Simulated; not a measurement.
# NiO3H6, PBE: a self-consistent calculation at fixed positions

Program: an electronic-structure code (development build), plane waves with its own PAW datasets. The system is an isolated atom, molecule or cluster in a periodic box.

## Input

Lengths are in Å, energies in eV and positions fractional. Keys for the starting density, mixing and convergence are left out.

```yaml
crystal:
  lattice:
    - [15.91621, 0.0, 0.0]
    - [0.0, 15.91621, 0.0]
    - [0.0, 0.0, 15.91621]
  atoms:
    - { symbol: Ni, position: [0.5, 0.5, 0.5] }
    - { symbol: O, position: [0.60971742, 0.5, 0.5] }
    - { symbol: H, position: [0.646283914, 0.5, 0.548755325] }
    - { symbol: H, position: [0.646283914, 0.5, 0.451244675] }
    - { symbol: O, position: [0.44514129, 0.595018073, 0.5] }
    - { symbol: H, position: [0.426858043, 0.626685586, 0.548755325] }
    - { symbol: H, position: [0.426858043, 0.626685586, 0.451244675] }
    - { symbol: O, position: [0.44514129, 0.404981927, 0.5] }
    - { symbol: H, position: [0.426858043, 0.373314414, 0.548755325] }
    - { symbol: H, position: [0.426858043, 0.373314414, 0.451244675] }
kpoints:
  mp_grid: { grid: [1, 1, 1], shift: [0.0, 0.0, 0.0] }
magnetization:
  spin_polarized: false
scf:
  occupations: { method: fermi_dirac }
  lower_state_search: "off"
hamiltonian:
  pseudopotentials: { kind: paw }
  xc: pbe
basis:
  ecutwfc: 420
```

## Result

- Free energy: -7632.2194 eV per cell, -763.2219 eV per atom (its zero depends on the PAW datasets)
- Energy extrapolated to zero smearing: -7632.1035 eV per cell
- Valence electrons: 42
- k-points at the start of the run: 1
- Spin: not polarised

Electrons near each atom are the smooth valence density's integral over a sphere (radii in Å: Ni 1.38, O 0.95, H 0.66). The spheres may overlap, only waves up to 11 Å⁻¹ are summed, and the values aren't ionic charges.

| Atom | Electrons |
|---|---|
| Ni 1 | 19.04 |
| O 2 | 6.07 |
| H 3 | 1.04 |
| H 4 | 1.04 |
| O 5 | 6.07 |
| H 6 | 1.04 |
| H 7 | 1.04 |
| O 8 | 6.07 |
| H 9 | 1.04 |
| H 10 | 1.04 |

Long-wave Fourier components of the smooth valence density, as its integral over the cell times exp(-iG·r), in electrons:

| h k l | d, Å | Re | Im |
|---|---|---|---|
| 0 0 1 | 15.916 | -41.1 | 0.00 |
| 0 1 0 | 15.916 | -38.2 | 0.00 |
| 1 0 0 | 15.916 | -38.2 | -0.40 |
| 0 1 1 | 11.255 | 37.5 | 0.00 |
| 0 1 -1 | 11.255 | 37.5 | 0.00 |
| 1 0 1 | 11.255 | 37.5 | 0.39 |
| 1 0 -1 | 11.255 | 37.5 | 0.39 |
| 1 1 0 | 11.255 | 34.8 | -0.75 |
| 1 -1 0 | 11.255 | 34.8 | -0.75 |
| 1 1 1 | 9.189 | -34.2 | 0.73 |
| 1 1 -1 | 9.189 | -34.2 | 0.73 |
| 1 -1 1 | 9.189 | -34.2 | 0.73 |
| 1 -1 -1 | 9.189 | -34.2 | 0.73 |
| 0 0 2 | 7.958 | 38.9 | 0.00 |

This state isn't known to be the ground state.
